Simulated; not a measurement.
# S4Gd2K2, r2SCAN: a self-consistent calculation at fixed positions

Program: an electronic-structure code (development build), plane waves with its own PAW datasets. The cell is a slab in vacuum. It was generated, and needn't be a real material.

## Input

Lengths are in Å, energies in eV and positions fractional. Keys for the starting density, mixing and convergence are left out.

```yaml
crystal:
  lattice:
    - [4.034675, 0.0, 0.0]
    - [0.011598, -7.608429, 0.0]
    - [0.0, 0.0, 13.997196]
  atoms:
    - { symbol: S, position: [0.599963, 0.168429, 0.171094] }
    - { symbol: S, position: [0.073651, 0.015208, 0.404835] }
    - { symbol: S, position: [0.072755, 0.606978, 0.167398] }
    - { symbol: S, position: [0.578363, 0.475596, 0.381707] }
    - { symbol: Gd, position: [0.661169, 0.438713, 0.050358] }
    - { symbol: Gd, position: [0.137236, 0.311794, 0.300971] }
    - { symbol: K, position: [0.121763, 0.969694, 0.043244] }
    - { symbol: K, position: [0.580518, 0.824653, 0.267787] }
kpoints:
  mp_grid: { grid: [5, 3, 1], shift: [0.5, 0.0, 0.0] }
magnetization:
  spin_polarized: true
scf:
  occupations: { method: fermi_dirac }
hamiltonian:
  pseudopotentials: { kind: paw }
  xc: r2scan
basis:
  ecutwfc: 500
```

## Result

- Free energy: -25409.8240 eV per cell, -3176.2280 eV per atom (its zero depends on the PAW datasets)
- Energy extrapolated to zero smearing: -25409.7912 eV per cell
- Valence electrons: 78
- k-points at the start of the run: 8
- Spin: collinear
- Total spin moment of the cell: about 14.0 μB

Electrons near each atom are the smooth valence density's integral over a sphere (radii in Å: S 1.32, Gd 1.40, K 1.40). The spheres may overlap, only waves up to 11 Å⁻¹ are summed, and the values aren't ionic charges. The spin moments are the program's own, from other spheres that don't overlap.

| Atom | Electrons | Spin moment, μB |
|---|---|---|
| S 1 | 5.39 | -0.05 |
| S 2 | 5.08 | -0.64 |
| S 3 | 5.33 | -0.03 |
| S 4 | 5.34 | -0.18 |
| Gd 5 | 15.60 | 7.11 |
| Gd 6 | 15.75 | 6.92 |
| K 7 | 7.84 | 0.01 |
| K 8 | 7.90 | -0.01 |

Long-wave Fourier components of the smooth valence density, as its integral over the cell times exp(-iG·r), in electrons:

| h k l | d, Å | Re | Im |
|---|---|---|---|
| 0 0 1 | 13.997 | 14.6 | -50.3 |
| 0 1 0 | 7.608 | -11.3 | -15.1 |
| 0 0 2 | 6.999 | -4.12 | -1.23 |
| 0 1 1 | 6.685 | -16.6 | 6.41 |
| 0 1 -1 | 6.685 | 3.92 | -6.53 |
| 0 1 2 | 5.151 | 2.58 | 4.30 |
| 0 1 -2 | 5.151 | -6.00 | -0.80 |
| 0 0 3 | 4.666 | 20.8 | -9.27 |
| 1 0 0 | 4.035 | 1.17 | 0.31 |
| 0 1 3 | 3.977 | -8.11 | -4.82 |
| 0 1 -3 | 3.977 | -3.99 | -13.8 |
| 1 0 1 | 3.877 | -7.01 | 7.39 |
| 1 0 -1 | 3.877 | -0.86 | 10.1 |
| 0 2 0 | 3.804 | 7.98 | 17.9 |

This state isn't known to be the ground state.
